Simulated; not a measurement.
# Gd3In3Au3, PBE: a self-consistent calculation at fixed positions

Program: an electronic-structure code (development build), plane waves with its own PAW datasets. The cell is strained, with displaced atoms. It was generated, and needn't be a real material.

## Input

Lengths are in Å, energies in eV and positions fractional. Keys for the starting density, mixing and convergence are left out.

```yaml
crystal:
  lattice:
    - [3.823273, 6.55387, 0.148163]
    - [-3.878809, 6.585933, 0.103473]
    - [0.023184, 0.07537, 4.138678]
  atoms:
    - { symbol: Gd, position: [0.617095, 0.392013, 0.547276] }
    - { symbol: Gd, position: [0.429844, 0.031084, 0.478317] }
    - { symbol: Gd, position: [0.983776, 0.586722, 0.526209] }
    - { symbol: In, position: [0.197731, 0.74486, 0.971954] }
    - { symbol: In, position: [0.775781, 0.993207, 0.991523] }
    - { symbol: In, position: [0.022177, 0.203459, 0.061534] }
    - { symbol: Au, position: [0.366654, 0.303719, 0.043279] }
    - { symbol: Au, position: [0.667495, 0.688203, 0.008417] }
    - { symbol: Au, position: [0.02867, 0.005842, 0.438584] }
kpoints:
  mp_grid: { grid: [3, 3, 4], shift: [0.5, 0.0, 0.0] }
magnetization:
  spin_polarized: false
scf:
  occupations: { method: fermi_dirac }
  lower_state_search: "off"
hamiltonian:
  pseudopotentials: { kind: paw }
  xc: pbe
basis:
  ecutwfc: 420
```

## Result

- Free energy: -84219.6265 eV per cell, -9357.7363 eV per atom (its zero depends on the PAW datasets)
- Energy extrapolated to zero smearing: -84218.3345 eV per cell
- Valence electrons: 150
- k-points at the start of the run: 19
- Spin: not polarised

Electrons near each atom are the smooth valence density's integral over a sphere (radii in Å: Gd 1.40, In 1.40, Au 1.40). The spheres may overlap, only waves up to 11 Å⁻¹ are summed, and the values aren't ionic charges.

| Atom | Electrons |
|---|---|
| Gd 1 | 15.83 |
| Gd 2 | 15.97 |
| Gd 3 | 15.86 |
| In 4 | 11.61 |
| In 5 | 11.67 |
| In 6 | 12.08 |
| Au 7 | 17.99 |
| Au 8 | 17.89 |
| Au 9 | 18.39 |

Long-wave Fourier components of the smooth valence density, as its integral over the cell times exp(-iG·r), in electrons:

| h k l | d, Å | Re | Im |
|---|---|---|---|
| 0 1 0 | 6.669 | 9.00 | -4.75 |
| 1 0 0 | 6.618 | 3.44 | 3.41 |
| 1 1 0 | 6.566 | -2.09 | 3.96 |
| 0 0 1 | 4.136 | 4.31 | -7.39 |
| 1 -1 0 | 3.851 | 19.4 | -18.6 |
| 1 2 0 | 3.820 | 13.9 | -9.94 |
| 2 1 0 | 3.792 | 26.4 | -3.12 |
| 1 1 1 | 3.560 | -9.31 | 7.10 |
| 1 0 1 | 3.554 | -13.6 | -4.22 |
| 0 1 1 | 3.529 | -10.4 | -4.87 |
| 0 1 -1 | 3.501 | 3.01 | 15.3 |
| 1 0 -1 | 3.463 | -2.15 | 3.78 |
| 1 1 -1 | 3.442 | -1.78 | 3.95 |
| 0 2 0 | 3.334 | 4.96 | -9.71 |

This state isn't known to be the ground state.
